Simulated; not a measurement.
# Se6Cd4, LDA: a self-consistent calculation at fixed positions

Program: an electronic-structure code (development build), plane waves with its own PAW datasets. The cell is a known structure type with other elements put in, at an estimated volume. It was generated, and needn't be a real material.

## Input

Lengths are in Å, energies in eV and positions fractional. Keys for the starting density, mixing and convergence are left out.

```yaml
crystal:
  lattice:
    - [0.0, 7.245602, 0.0]
    - [6.287417, -3.622801, 0.0]
    - [4.070693, 0.0, -6.748078]
  atoms:
    - { symbol: Se, position: [0.75, 0.3334, 0.0] }
    - { symbol: Se, position: [0.5834, 0.3334, 0.5] }
    - { symbol: Se, position: [0.0833, 0.0, 0.0] }
    - { symbol: Se, position: [0.9167, 0.0, 0.5] }
    - { symbol: Se, position: [0.4166, 0.6666, 0.0] }
    - { symbol: Se, position: [0.25, 0.6666, 0.5] }
    - { symbol: Cd, position: [0.4583, 0.0832, 0.875] }
    - { symbol: Cd, position: [0.6249, 0.0832, 0.375] }
    - { symbol: Cd, position: [0.125, 0.4166, 0.875] }
    - { symbol: Cd, position: [0.2916, 0.4166, 0.375] }
kpoints:
  mp_grid: { grid: [3, 4, 3], shift: [0.0, 0.0, 0.0] }
magnetization:
  spin_polarized: false
scf:
  occupations: { method: fermi_dirac }
  lower_state_search: "off"
hamiltonian:
  pseudopotentials: { kind: paw }
  xc: lda
basis:
  ecutwfc: 420
```

## Result

- Free energy: -64770.7482 eV per cell, -6477.0748 eV per atom (its zero depends on the PAW datasets)
- Energy extrapolated to zero smearing: -64770.5774 eV per cell
- Valence electrons: 176
- k-points at the start of the run: 19
- Spin: not polarised

Electrons near each atom are the smooth valence density's integral over a sphere (radii in Å: Se 1.40, Cd 1.40). The spheres may overlap, only waves up to 11 Å⁻¹ are summed, and the values aren't ionic charges.

| Atom | Electrons |
|---|---|
| Se 1 | 14.99 |
| Se 2 | 15.00 |
| Se 3 | 14.80 |
| Se 4 | 14.80 |
| Se 5 | 14.99 |
| Se 6 | 14.99 |
| Cd 7 | 18.93 |
| Cd 8 | 18.93 |
| Cd 9 | 18.93 |
| Cd 10 | 18.93 |

Long-wave Fourier components of the smooth valence density, as its integral over the cell times exp(-iG·r), in electrons:

| h k l | d, Å | Re | Im |
|---|---|---|---|
| 1 0 0 | 6.011 | -21.7 | -21.7 |
| 1 -1 0 | 6.011 | -21.7 | 21.7 |
| 0 1 0 | 5.384 | -0.04 | -34.6 |
| 1 0 1 | 5.314 | 17.2 | 0.00 |
| 1 -1 -1 | 5.314 | -17.2 | 0.00 |
| 1 0 -1 | 3.957 | -0.02 | -15.5 |
| 1 -1 1 | 3.957 | 0.02 | -15.5 |
| 0 1 2 | 3.908 | 30.9 | 0.03 |
| 1 1 1 | 3.628 | 0.04 | -66.2 |
| 1 -2 -1 | 3.628 | -0.04 | -66.2 |
| 2 -1 0 | 3.623 | 66.2 | 0.00 |
| 1 0 2 | 3.389 | 17.6 | -17.7 |
| 1 -1 -2 | 3.389 | 17.6 | 17.7 |
| 0 0 2 | 3.374 | 69.9 | 57.7 |

This state isn't known to be the ground state.
